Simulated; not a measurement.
# Sb4Th2, r2SCAN: a self-consistent calculation at fixed positions

Program: an electronic-structure code (development build), plane waves with its own PAW datasets. The cell is a known structure type with other elements put in, at an estimated volume. It was generated, and needn't be a real material.

## Input

Lengths are in Å, energies in eV and positions fractional. Keys for the starting density, mixing and convergence are left out.

```yaml
crystal:
  lattice:
    - [0.0, 4.361709, 4.361709]
    - [4.361709, 0.0, 4.361709]
    - [4.361709, 4.361709, 0.0]
  atoms:
    - { symbol: Sb, position: [0.625, 0.625, 0.625] }
    - { symbol: Sb, position: [0.125, 0.625, 0.625] }
    - { symbol: Sb, position: [0.625, 0.625, 0.125] }
    - { symbol: Sb, position: [0.625, 0.125, 0.625] }
    - { symbol: Th, position: [0.0, 0.0, 0.0] }
    - { symbol: Th, position: [0.25, 0.25, 0.25] }
kpoints:
  mp_grid: { grid: [4, 4, 4], shift: [0.0, 0.0, 0.0] }
magnetization:
  spin_polarized: false
scf:
  occupations: { method: fermi_dirac }
  lower_state_search: "off"
hamiltonian:
  pseudopotentials: { kind: paw }
  xc: r2scan
basis:
  ecutwfc: 500
```

## Result

- Free energy: -52486.1754 eV per cell, -8747.6959 eV per atom (its zero depends on the PAW datasets)
- Energy extrapolated to zero smearing: -52486.0653 eV per cell
- Valence electrons: 84
- k-points at the start of the run: 8
- Spin: not polarised

Electrons near each atom are the smooth valence density's integral over a sphere (radii in Å: Sb 1.40, Th 1.40). The spheres may overlap, only waves up to 11 Å⁻¹ are summed, and the values aren't ionic charges.

| Atom | Electrons |
|---|---|
| Sb 1 | 13.14 |
| Sb 2 | 13.14 |
| Sb 3 | 13.14 |
| Sb 4 | 13.14 |
| Th 5 | 8.48 |
| Th 6 | 8.48 |

Long-wave Fourier components of the smooth valence density, as its integral over the cell times exp(-iG·r), in electrons:

| h k l | d, Å | Re | Im |
|---|---|---|---|
| 0 0 1 | 5.037 | -9.41 | 9.41 |
| 0 1 0 | 5.037 | -9.41 | 9.41 |
| 1 0 0 | 5.037 | -9.41 | 9.41 |
| 1 1 1 | 5.037 | -9.41 | -9.41 |
| 0 1 -1 | 3.084 | 7.77 | 0.00 |
| 1 0 -1 | 3.084 | 7.77 | 0.00 |
| 1 1 2 | 3.084 | 7.77 | 0.00 |
| 1 2 1 | 3.084 | 7.77 | 0.00 |
| 1 -1 0 | 3.084 | 7.77 | 0.00 |
| 2 1 1 | 3.084 | 7.77 | 0.00 |
| 0 1 2 | 2.630 | 13.9 | 13.9 |
| 0 2 1 | 2.630 | 13.9 | 13.9 |
| 1 0 2 | 2.630 | 13.9 | 13.9 |
| 1 1 -1 | 2.630 | 13.9 | -13.9 |

This state isn't known to be the ground state.
